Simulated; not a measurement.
# PdTiF2, B3LYP: a self-consistent calculation at fixed positions

Program: an electronic-structure code (development build), plane waves with its own PAW datasets. The cell is a known structure type with other elements put in, at an estimated volume. It was generated, and needn't be a real material.

## Input

Lengths are in Å, energies in eV and positions fractional. Keys for the starting density, mixing and convergence are left out.

```yaml
crystal:
  lattice:
    - [1.50438604, 2.60567166, 0.0]
    - [-1.50438604, 2.60567166, 0.0]
    - [0.0, -1.73711444, 6.30308846]
  atoms:
    - { symbol: Pd, position: [0.0, 0.0, 0.0], spin: 1.0 }
    - { symbol: Ti, position: [0.5, 0.5, 0.5], spin: 1.0 }
    - { symbol: F, position: [0.11215, 0.11215, 0.33645], spin: 0.0 }
    - { symbol: F, position: [0.88785, 0.88785, 0.66355], spin: 0.0 }
kpoints:
  mp_grid: { grid: [7, 7, 3], shift: [0, 0, 0] }
magnetization:
  spin_polarized: true
scf:
  occupations: { method: fermi_dirac }
hamiltonian:
  pseudopotentials: { kind: paw }
  xc: b3lyp
basis:
  ecutwfc: 420
```

## Result

- Free energy: -11112.4410 eV per cell, -2778.1102 eV per atom (its zero depends on the PAW datasets)
- Energy extrapolated to zero smearing: -11112.4402 eV per cell
- Valence electrons: 44
- k-points at the start of the run: 44
- Spin: collinear
- Total spin moment of the cell: about 0.0 μB

Electrons near each atom are the smooth valence density's integral over a sphere (radii in Å: Pd 1.40, Ti 1.40, F 0.96). The spheres may overlap, only waves up to 11 Å⁻¹ are summed, and the values aren't ionic charges. The spin moments are the program's own, from other spheres that don't overlap.

| Atom | Electrons | Spin moment, μB |
|---|---|---|
| Pd 1 | 17.29 | -0.01 |
| Ti 2 | 11.65 | 0.02 |
| F 3 | 6.87 | 0.00 |
| F 4 | 6.87 | 0.00 |

Long-wave Fourier components of the smooth valence density, as its integral over the cell times exp(-iG·r), in electrons:

| h k l | d, Å | Re | Im |
|---|---|---|---|
| 0 0 1 | 6.303 | -0.91 | 0.00 |
| 0 0 2 | 3.151 | 15.0 | 0.00 |
| 0 1 0 | 2.581 | 11.3 | 0.00 |
| 1 1 -1 | 2.581 | 11.3 | 0.00 |
| 1 0 0 | 2.581 | 11.3 | 0.00 |
| 0 1 -1 | 2.512 | 17.8 | 0.00 |
| 1 1 0 | 2.512 | 17.8 | 0.00 |
| 1 0 -1 | 2.512 | 17.8 | 0.00 |
| 0 1 1 | 2.282 | 6.12 | 0.00 |
| 1 0 1 | 2.282 | 6.12 | 0.00 |
| 1 1 -2 | 2.282 | 6.12 | 0.00 |
| 0 1 -2 | 2.146 | -5.17 | 0.00 |
| 1 0 -2 | 2.146 | -5.17 | 0.00 |
| 1 1 1 | 2.146 | -5.07 | 0.00 |

A later search on this cell and these settings reached a state 72 meV per atom lower, so the state above isn't the ground state. A hybrid can settle in a wrong state on a partly filled d or f shell, so these values are doubtful.
